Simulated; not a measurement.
# La2Sb2, PBE: a self-consistent calculation at fixed positions

Program: an electronic-structure code (development build), plane waves with its own PAW datasets. The cell is a known structure type with other elements put in, then strained and with its atoms displaced. It was generated, and needn't be a real material.

## Input

Lengths are in Å, energies in eV and positions fractional. Keys for the starting density, mixing and convergence are left out.

```yaml
crystal:
  lattice:
    - [4.508909, -0.050438, 0.166283]
    - [-2.298135, 4.103058, -0.09228]
    - [0.23129, -0.014677, 6.563312]
  atoms:
    - { symbol: La, position: [0.00163, 0.017446, 0.990328] }
    - { symbol: La, position: [0.017194, 0.995081, 0.501207] }
    - { symbol: Sb, position: [0.338771, 0.676298, 0.273984] }
    - { symbol: Sb, position: [0.660014, 0.337693, 0.74505] }
kpoints:
  mp_grid: { grid: [5, 5, 3], shift: [0.0, 0.0, 0.5] }
magnetization:
  spin_polarized: false
scf:
  occupations: { method: fermi_dirac }
  lower_state_search: "off"
hamiltonian:
  pseudopotentials: { kind: paw }
  xc: pbe
basis:
  ecutwfc: 420
```

## Result

- Free energy: -25471.6664 eV per cell, -6367.9166 eV per atom (its zero depends on the PAW datasets)
- Energy extrapolated to zero smearing: -25471.6165 eV per cell
- Valence electrons: 52
- k-points at the start of the run: 38
- Spin: not polarised

Electrons near each atom are the smooth valence density's integral over a sphere (radii in Å: La 1.40, Sb 1.40). The spheres may overlap, only waves up to 11 Å⁻¹ are summed, and the values aren't ionic charges.

| Atom | Electrons |
|---|---|
| La 1 | 8.33 |
| La 2 | 8.41 |
| Sb 3 | 13.35 |
| Sb 4 | 13.38 |

Long-wave Fourier components of the smooth valence density, as its integral over the cell times exp(-iG·r), in electrons:

| h k l | d, Å | Re | Im |
|---|---|---|---|
| 0 0 1 | 6.550 | -2.44 | 0.73 |
| 0 1 0 | 4.077 | 1.36 | -0.01 |
| 1 -1 0 | 3.976 | 1.23 | -0.76 |
| 1 0 0 | 3.904 | 0.02 | -0.73 |
| 1 -1 1 | 3.502 | 18.4 | 1.33 |
| 0 1 -1 | 3.466 | -16.6 | -1.32 |
| 0 1 1 | 3.456 | 18.1 | -2.26 |
| 1 0 1 | 3.447 | -15.8 | 1.72 |
| 1 -1 -1 | 3.305 | -15.8 | -0.95 |
| 0 0 2 | 3.275 | -9.62 | 2.74 |
| 1 0 -1 | 3.267 | 16.9 | 1.24 |
| 1 -1 2 | 2.613 | 10.9 | -0.17 |
| 1 0 2 | 2.588 | 16.4 | -1.23 |
| 0 1 -2 | 2.557 | 15.5 | 0.19 |

This state isn't known to be the ground state.
